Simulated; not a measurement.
# Te6Ta3, r2SCAN: a self-consistent calculation at fixed positions

Program: an electronic-structure code (development build), plane waves with its own PAW datasets. The cell is a known structure type with other elements put in, at an estimated volume. It was generated, and needn't be a real material.

## Input

Lengths are in Å, energies in eV and positions fractional. Keys for the starting density, mixing and convergence are left out.

```yaml
crystal:
  lattice:
    - [0.0, 3.701255, 0.0]
    - [3.165325, -1.850627, 6.786183]
    - [6.687411, 0.0, -6.786183]
  atoms:
    - { symbol: Te, position: [0.297, 0.594, 0.3792] }
    - { symbol: Te, position: [0.703, 0.406, 0.6208] }
    - { symbol: Te, position: [0.9961, 0.9922, 0.6902] }
    - { symbol: Te, position: [0.0039, 0.0078, 0.3098] }
    - { symbol: Te, position: [0.6497, 0.2994, 0.0096] }
    - { symbol: Te, position: [0.3503, 0.7006, 0.9904] }
    - { symbol: Ta, position: [0.6397, 0.2794, 0.2912] }
    - { symbol: Ta, position: [0.3603, 0.7206, 0.7088] }
    - { symbol: Ta, position: [0.0, 0.0, 0.0] }
kpoints:
  mp_grid: { grid: [5, 3, 2], shift: [0.0, 0.0, 0.5] }
magnetization:
  spin_polarized: false
scf:
  occupations: { method: fermi_dirac }
  lower_state_search: "off"
hamiltonian:
  pseudopotentials: { kind: paw }
  xc: r2scan
basis:
  ecutwfc: 500
```

## Result

- Free energy: -71805.5306 eV per cell, -7978.3923 eV per atom (its zero depends on the PAW datasets)
- Energy extrapolated to zero smearing: -71805.4732 eV per cell
- Valence electrons: 135
- k-points at the start of the run: 15
- Spin: not polarised

Electrons near each atom are the smooth valence density's integral over a sphere (radii in Å: Te 1.40, Ta 1.40). The spheres may overlap, only waves up to 11 Å⁻¹ are summed, and the values aren't ionic charges.

| Atom | Electrons |
|---|---|
| Te 1 | 14.14 |
| Te 2 | 14.14 |
| Te 3 | 14.17 |
| Te 4 | 14.17 |
| Te 5 | 14.19 |
| Te 6 | 14.19 |
| Ta 7 | 11.03 |
| Ta 8 | 11.03 |
| Ta 9 | 10.99 |

Long-wave Fourier components of the smooth valence density, as its integral over the cell times exp(-iG·r), in electrons:

| h k l | d, Å | Re | Im |
|---|---|---|---|
| 0 0 1 | 8.929 | 2.98 | 0.00 |
| 0 1 0 | 7.018 | 3.18 | 0.00 |
| 0 1 -1 | 6.786 | 23.5 | 0.00 |
| 0 1 1 | 4.768 | -2.34 | 0.00 |
| 0 1 -2 | 4.554 | -7.57 | 0.00 |
| 0 0 2 | 4.465 | 0.82 | 0.00 |
| 0 2 -1 | 3.740 | -10.5 | 0.00 |
| 1 0 0 | 3.579 | 0.36 | 0.00 |
| 1 -1 0 | 3.579 | 0.36 | 0.00 |
| 0 2 0 | 3.509 | 5.25 | 0.00 |
| 1 0 -1 | 3.429 | -3.52 | 0.00 |
| 1 -1 1 | 3.429 | -3.52 | 0.00 |
| 0 2 -2 | 3.393 | -31.5 | 0.00 |
| 0 1 2 | 3.284 | -18.2 | 0.00 |

This state isn't known to be the ground state.
